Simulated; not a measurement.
# SnCs2F6, r2SCAN with spin-orbit coupling: a self-consistent calculation at fixed positions

Program: an electronic-structure code (development build), plane waves with its own PAW datasets. The cell is a known structure type with other elements put in, at an estimated volume. It was generated, and needn't be a real material.

## Input

Lengths are in Å, energies in eV and positions fractional. Keys for the starting density, mixing and convergence are left out.

```yaml
crystal:
  lattice:
    - [0.0, 4.585853, 4.585853]
    - [4.585853, 0.0, 4.585853]
    - [4.585853, 4.585853, 0.0]
  atoms:
    - { symbol: Sn, position: [0.0, 0.0, 0.0] }
    - { symbol: Cs, position: [0.25, 0.25, 0.25] }
    - { symbol: Cs, position: [0.75, 0.75, 0.75] }
    - { symbol: F, position: [0.8, 0.2, 0.2] }
    - { symbol: F, position: [0.2, 0.8, 0.2] }
    - { symbol: F, position: [0.2, 0.8, 0.8] }
    - { symbol: F, position: [0.8, 0.2, 0.8] }
    - { symbol: F, position: [0.2, 0.2, 0.8] }
    - { symbol: F, position: [0.8, 0.8, 0.2] }
kpoints:
  mp_grid: { grid: [4, 4, 4], shift: [0.0, 0.0, 0.0] }
magnetization:
  noncollinear: true
  spin_orbit: true
scf:
  occupations: { method: fermi_dirac, width: 0.0802 }
hamiltonian:
  pseudopotentials: { kind: paw_fr }
  xc: r2scan
basis:
  ecutwfc: 500
```

## Result

- Free energy: -22240.7729 eV per cell, -2471.1970 eV per atom (its zero depends on the PAW datasets)
- Energy extrapolated to zero smearing: -22240.7729 eV per cell
- Valence electrons: 74
- k-points at the start of the run: 8
- Spin: spinor wavefunctions, with every site's spin moment under 0.01 μB

Electrons near each atom are the smooth valence density's integral over a sphere (radii in Å: Sn 1.40, Cs 1.40, F 0.96). The spheres may overlap, only waves up to 11 Å⁻¹ are summed, and the values aren't ionic charges.

| Atom | Electrons |
|---|---|
| Sn 1 | 14.46 |
| Cs 2 | 6.68 |
| Cs 3 | 6.68 |
| F 4 | 6.84 |
| F 5 | 6.84 |
| F 6 | 6.84 |
| F 7 | 6.84 |
| F 8 | 6.84 |
| F 9 | 6.84 |

Long-wave Fourier components of the smooth valence density, as the integral over the cell of the density times exp(-iG·r), in electrons:

| h k l | d, Å | Re | Im |
|---|---|---|---|
| 0 0 1 | 5.295 | 23.3 | 0.00 |
| 0 1 0 | 5.295 | 23.3 | 0.00 |
| 1 0 0 | 5.295 | 23.3 | 0.00 |
| 1 1 1 | 5.295 | 23.3 | 0.00 |
| 0 1 1 | 4.586 | 15.0 | 0.00 |
| 1 0 1 | 4.586 | 15.0 | 0.00 |
| 1 1 0 | 4.586 | 15.0 | 0.00 |
| 0 1 -1 | 3.243 | 8.33 | 0.00 |
| 1 0 -1 | 3.243 | 8.33 | 0.00 |
| 1 1 2 | 3.243 | 8.33 | 0.00 |
| 1 2 1 | 3.243 | 8.33 | 0.00 |
| 1 -1 0 | 3.243 | 8.33 | 0.00 |
| 2 1 1 | 3.243 | 8.33 | 0.00 |
| 0 1 2 | 2.765 | 5.51 | 0.00 |

This state isn't known to be the ground state.
